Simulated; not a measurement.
# Ir2Cu6N2, LDA with on-site exact exchange: a self-consistent calculation at fixed positions

Program: an electronic-structure code (development build), plane waves with its own PAW datasets. The cell is a known structure type with other elements put in, at an estimated volume. It was generated, and needn't be a real material.

## Input

Lengths are in Å, energies in eV and positions fractional. Keys for the starting density, mixing and convergence are left out.

```yaml
crystal:
  lattice:
    - [3.95485639, 3.95485639, 0.0]
    - [0.0, 3.95485639, 3.95485639]
    - [3.95485639, 0.0, 3.95485639]
  atoms:
    - { symbol: Ir, position: [0.0, 0.0, 0.0], spin: 0.75 }
    - { symbol: Ir, position: [0.5, 0.5, 0.5], spin: -0.75 }
    - { symbol: Cu, position: [0.0, 0.5, 0.0], spin: 0.75 }
    - { symbol: Cu, position: [0.5, 0.0, 0.5], spin: -0.75 }
    - { symbol: Cu, position: [0.0, 0.0, 0.5], spin: 0.75 }
    - { symbol: Cu, position: [0.5, 0.5, 0.0], spin: -0.75 }
    - { symbol: Cu, position: [0.0, 0.5, 0.5], spin: 0.75 }
    - { symbol: Cu, position: [0.5, 0.0, 0.0], spin: -0.75 }
    - { symbol: "N", position: [0.25, 0.25, 0.25] }
    - { symbol: "N", position: [0.75, 0.75, 0.75] }
kpoints:
  mp_grid: { grid: [4, 4, 4], shift: [0.0, 0.0, 0.0] }
magnetization:
  spin_polarized: true
scf:
  occupations: { method: fermi_dirac }
hamiltonian:
  pseudopotentials: { kind: paw }
  xc: lda
  hubbard:
    projectors: all-electron-ortho-atomic
    sites: [{ species: Cu, l: d, exx: { coeff: 0.18 } }]
basis:
  ecutwfc: 420
```

## Result

- Free energy: -63364.1872 eV per cell, -6336.4187 eV per atom (its zero depends on the PAW datasets)
- Energy extrapolated to zero smearing: -63364.0708 eV per cell
- Valence electrons: 158
- k-points at the start of the run: 13
- Spin: collinear, with every site's spin moment under 0.01 μB

Electrons near each atom are the smooth valence density's integral over a sphere (radii in Å: Ir 1.40, Cu 1.40, N 1.02). The spheres may overlap, only waves up to 11 Å⁻¹ are summed, and the values aren't ionic charges.

| Atom | Electrons |
|---|---|
| Ir 1 | 15.68 |
| Ir 2 | 15.68 |
| Cu 3 | 18.83 |
| Cu 4 | 18.83 |
| Cu 5 | 18.83 |
| Cu 6 | 18.83 |
| Cu 7 | 18.83 |
| Cu 8 | 18.83 |
| N 9 | 4.85 |
| N 10 | 4.85 |

Long-wave Fourier components of the smooth valence density, as its integral over the cell times exp(-iG·r), in electrons:

| h k l | d, Å | Re | Im |
|---|---|---|---|
| 1 1 0 | 3.955 | -15.3 | 0.00 |
| 0 1 1 | 3.955 | -15.3 | 0.00 |
| 1 0 1 | 3.955 | -15.3 | 0.00 |
| 1 2 1 | 2.796 | -3.44 | 0.00 |
| 1 -1 0 | 2.796 | -3.44 | 0.00 |
| 0 1 -1 | 2.796 | -3.44 | 0.00 |
| 1 0 -1 | 2.796 | -3.44 | 0.00 |
| 2 1 1 | 2.796 | -3.44 | 0.00 |
| 1 1 2 | 2.796 | -3.44 | 0.00 |
| 0 2 0 | 2.283 | 84.1 | 0.00 |
| 2 0 0 | 2.283 | 84.1 | 0.00 |
| 0 0 2 | 2.283 | 84.1 | 0.00 |
| 2 2 2 | 2.283 | 84.1 | 0.00 |
| 2 2 0 | 1.977 | 82.6 | 0.00 |

This state isn't known to be the ground state.
